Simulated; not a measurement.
# B2, PBE: a self-consistent calculation at fixed positions

Program: an electronic-structure code (development build), plane waves with its own PAW datasets. The system is an isolated atom, molecule or cluster in a periodic box.

## Input

Lengths are in Å, energies in eV and positions fractional. Keys for the starting density, mixing and convergence are left out.

```yaml
crystal:
  lattice:
    - [11.124073, 0.0, 0.0]
    - [0.0, 11.124073, 0.0]
    - [0.0, 0.0, 11.124073]
  atoms:
    - { symbol: B, position: [0.5, 0.5, 0.438734079], spin: 0.5 }
    - { symbol: B, position: [0.5, 0.5, 0.561265921], spin: 0.5 }
kpoints:
  mp_grid: { grid: [1, 1, 1], shift: [0.0, 0.0, 0.0] }
magnetization:
  spin_polarized: true
scf:
  occupations: { method: fermi_dirac }
hamiltonian:
  pseudopotentials: { kind: paw }
  xc: pbe
basis:
  ecutwfc: 420
total_charge: 1
```

## Result

- Free energy: -294.1549 eV per cell, -147.0775 eV per atom (its zero depends on the PAW datasets)
- Energy extrapolated to zero smearing: -294.1414 eV per cell
- Valence electrons: 5
- k-points at the start of the run: 1
- Spin: collinear
- Total spin moment of the cell: about 3.0 μB

Electrons near each atom are the smooth valence density's integral over a sphere (radii in Å: B 1.15). The spheres may overlap, only waves up to 11 Å⁻¹ are summed, and the values aren't ionic charges. The spin moments are the program's own, from other spheres that don't overlap.

| Atom | Electrons | Spin moment, μB |
|---|---|---|
| B 1 | 2.51 | 0.31 |
| B 2 | 2.51 | 0.31 |

Long-wave Fourier components of the smooth valence density, as its integral over the cell times exp(-iG·r), in electrons:

| h k l | d, Å | Re | Im |
|---|---|---|---|
| 0 0 1 | 11.124 | -4.50 | 0.00 |
| 0 1 0 | 11.124 | -4.72 | 0.00 |
| 1 0 0 | 11.124 | -4.72 | 0.00 |
| 0 1 1 | 7.866 | 4.25 | 0.00 |
| 0 1 -1 | 7.866 | 4.25 | 0.00 |
| 1 0 1 | 7.866 | 4.25 | 0.00 |
| 1 0 -1 | 7.866 | 4.25 | 0.00 |
| 1 1 0 | 7.866 | 4.46 | 0.00 |
| 1 -1 0 | 7.866 | 4.46 | 0.00 |
| 1 1 1 | 6.423 | -4.02 | 0.00 |
| 1 1 -1 | 6.423 | -4.02 | 0.00 |
| 1 -1 1 | 6.423 | -4.02 | 0.00 |
| 1 -1 -1 | 6.423 | -4.02 | 0.00 |
| 0 0 2 | 5.562 | 3.28 | 0.00 |

This state isn't known to be the ground state.
